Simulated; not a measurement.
# Sm2Se8Ge2K2, a composed functional: a self-consistent calculation at fixed positions

Program: an electronic-structure code (development build), plane waves with its own PAW datasets. The cell is strained, with displaced atoms. It was generated, and needn't be a real material.

## Input

Lengths are in Å, energies in eV and positions fractional. Keys for the starting density, mixing and convergence are left out.

```yaml
crystal:
  lattice:
    - [6.726791, 0.068352, -0.234754]
    - [0.070566, 6.79159, 0.023238]
    - [-3.077529, 3.0e-06, 8.520145]
  atoms:
    - { symbol: Sm, position: [0.279932, 0.305483, 0.418653] }
    - { symbol: Sm, position: [0.71871, 0.781779, 0.581443] }
    - { symbol: Se, position: [0.480025, 0.043805, 0.726447] }
    - { symbol: Se, position: [0.541318, 0.504236, 0.292522] }
    - { symbol: Se, position: [0.540074, 0.530453, 0.699814] }
    - { symbol: Se, position: [0.45192, 0.015758, 0.278316] }
    - { symbol: Ge, position: [0.292971, 0.766302, 0.671864] }
    - { symbol: Ge, position: [0.747594, 0.227753, 0.332835] }
    - { symbol: Se, position: [0.941831, 0.227946, 0.151025] }
    - { symbol: Se, position: [0.089788, 0.770087, 0.851985] }
    - { symbol: Se, position: [0.068245, 0.660222, 0.381168] }
    - { symbol: Se, position: [0.950518, 0.184608, 0.591707] }
    - { symbol: K, position: [0.767263, 0.744682, 0.06064] }
    - { symbol: K, position: [0.239461, 0.305247, 0.936366] }
kpoints:
  mp_grid: { grid: [3, 3, 2], shift: [0.5, 0.0, 0.5] }
magnetization:
  spin_polarized: false
scf:
  occupations: { method: fermi_dirac, width: 0.027 }
  lower_state_search: "off"
hamiltonian:
  pseudopotentials: { kind: paw }
  xc: { exchange: { pbe: 0.35, slater: 0.65 }, correlation: vwn5 }
basis:
  ecutwfc: 420
```

## Result

- Free energy: -71254.2086 eV per cell, -5089.5863 eV per atom (its zero depends on the PAW datasets)
- Energy extrapolated to zero smearing: -71254.0877 eV per cell
- Valence electrons: 206
- k-points at the start of the run: 9
- Spin: not polarised

Electrons near each atom are the smooth valence density's integral over a sphere (radii in Å: Sm 1.40, Se 1.40, Ge 1.40, K 1.40). The spheres may overlap, only waves up to 11 Å⁻¹ are summed, and the values aren't ionic charges.

| Atom | Electrons |
|---|---|
| Sm 1 | 13.82 |
| Sm 2 | 13.79 |
| Se 3 | 15.14 |
| Se 4 | 15.18 |
| Se 5 | 15.31 |
| Se 6 | 15.07 |
| Ge 7 | 13.25 |
| Ge 8 | 13.32 |
| Se 9 | 15.05 |
| Se 10 | 15.04 |
| Se 11 | 15.03 |
| Se 12 | 15.10 |
| K 13 | 7.83 |
| K 14 | 7.81 |

Long-wave Fourier components of the smooth valence density, as its integral over the cell times exp(-iG·r), in electrons:

| h k l | d, Å | Re | Im |
|---|---|---|---|
| 0 0 1 | 8.407 | -42.5 | -2.06 |
| 0 1 0 | 6.790 | -0.23 | -2.21 |
| 1 0 -1 | 6.250 | -1.97 | 3.51 |
| 1 0 0 | 6.246 | -10.8 | -2.60 |
| 0 1 1 | 5.303 | -30.5 | 12.7 |
| 0 1 -1 | 5.262 | 38.9 | -7.65 |
| 1 1 0 | 4.648 | 7.73 | -2.38 |
| 1 1 -1 | 4.636 | -5.30 | -6.35 |
| 1 -1 -1 | 4.562 | -1.21 | -14.1 |
| 1 -1 0 | 4.548 | -4.50 | 4.12 |
| 1 0 -2 | 4.309 | 13.8 | -0.42 |
| 1 0 1 | 4.305 | 27.1 | -7.58 |
| 0 0 2 | 4.204 | -39.1 | 1.48 |
| 1 1 1 | 3.667 | -2.61 | 4.02 |

This state isn't known to be the ground state.
